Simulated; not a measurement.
# As8P8, revPBE: a self-consistent calculation at fixed positions

Program: an electronic-structure code (development build), plane waves with its own PAW datasets. The cell is a known structure type with other elements put in, at an estimated volume. It was generated, and needn't be a real material.

## Input

Lengths are in Å, energies in eV and positions fractional. Keys for the starting density, mixing and convergence are left out.

```yaml
crystal:
  lattice:
    - [4.841711, 4.482956, 0.0]
    - [4.841711, -4.482956, 0.0]
    - [1.901116, 0.0, -8.456549]
  atoms:
    - { symbol: As, position: [0.538, 0.462, 0.25] }
    - { symbol: As, position: [0.462, 0.538, 0.75] }
    - { symbol: P, position: [0.5362, 0.764, 0.13] }
    - { symbol: P, position: [0.236, 0.4638, 0.37] }
    - { symbol: P, position: [0.4638, 0.236, 0.87] }
    - { symbol: P, position: [0.764, 0.5362, 0.63] }
    - { symbol: As, position: [0.0508, 0.9492, 0.25] }
    - { symbol: As, position: [0.9492, 0.0508, 0.75] }
    - { symbol: As, position: [0.4905, 0.9015, 0.3343] }
    - { symbol: As, position: [0.0985, 0.5095, 0.1657] }
    - { symbol: As, position: [0.5095, 0.0985, 0.6657] }
    - { symbol: As, position: [0.9015, 0.4905, 0.8343] }
    - { symbol: P, position: [0.2007, 0.7959, 0.4334] }
    - { symbol: P, position: [0.2041, 0.7993, 0.0666] }
    - { symbol: P, position: [0.7993, 0.2041, 0.5666] }
    - { symbol: P, position: [0.7959, 0.2007, 0.9334] }
kpoints:
  mp_grid: { grid: [3, 3, 2], shift: [0.5, 0.5, 0.0] }
magnetization:
  spin_polarized: false
scf:
  occupations: { method: fermi_dirac }
  lower_state_search: "off"
hamiltonian:
  pseudopotentials: { kind: paw }
  xc: revpbe
basis:
  ecutwfc: 420
```

## Result

- Free energy: -44935.2647 eV per cell, -2808.4540 eV per atom (its zero depends on the PAW datasets)
- Energy extrapolated to zero smearing: -44935.0734 eV per cell
- Valence electrons: 160
- k-points at the start of the run: 8
- Spin: not polarised

Electrons near each atom are the smooth valence density's integral over a sphere (radii in Å: As 1.40, P 1.39). The spheres may overlap, only waves up to 11 Å⁻¹ are summed, and the values aren't ionic charges.

| Atom | Electrons |
|---|---|
| As 1 | 14.44 |
| As 2 | 14.44 |
| P 3 | 5.09 |
| P 4 | 5.09 |
| P 5 | 5.09 |
| P 6 | 5.09 |
| As 7 | 14.45 |
| As 8 | 14.45 |
| As 9 | 14.46 |
| As 10 | 14.46 |
| As 11 | 14.46 |
| As 12 | 14.46 |
| P 13 | 5.10 |
| P 14 | 5.10 |
| P 15 | 5.10 |
| P 16 | 5.10 |

Long-wave Fourier components of the smooth valence density, as its integral over the cell times exp(-iG·r), in electrons:

| h k l | d, Å | Re | Im |
|---|---|---|---|
| 0 1 0 | 6.503 | -7.90 | 0.00 |
| 1 0 0 | 6.503 | -7.90 | 0.00 |
| 0 1 1 | 5.578 | 7.84 | 0.00 |
| 1 0 1 | 5.578 | -7.84 | 0.00 |
| 0 1 -1 | 4.816 | -42.6 | 0.00 |
| 1 0 -1 | 4.816 | 42.6 | 0.00 |
| 1 1 0 | 4.724 | 20.1 | 0.00 |
| 1 -1 0 | 4.483 | -8.83 | 0.00 |
| 0 0 2 | 4.228 | -64.2 | 0.00 |
| 1 -1 1 | 3.961 | 2.29 | 0.00 |
| 1 -1 -1 | 3.961 | -2.29 | 0.00 |
| 0 1 2 | 3.818 | 0.93 | 0.00 |
| 1 0 2 | 3.818 | 0.93 | 0.00 |
| 1 1 2 | 3.563 | -6.03 | 0.00 |

This state isn't known to be the ground state.
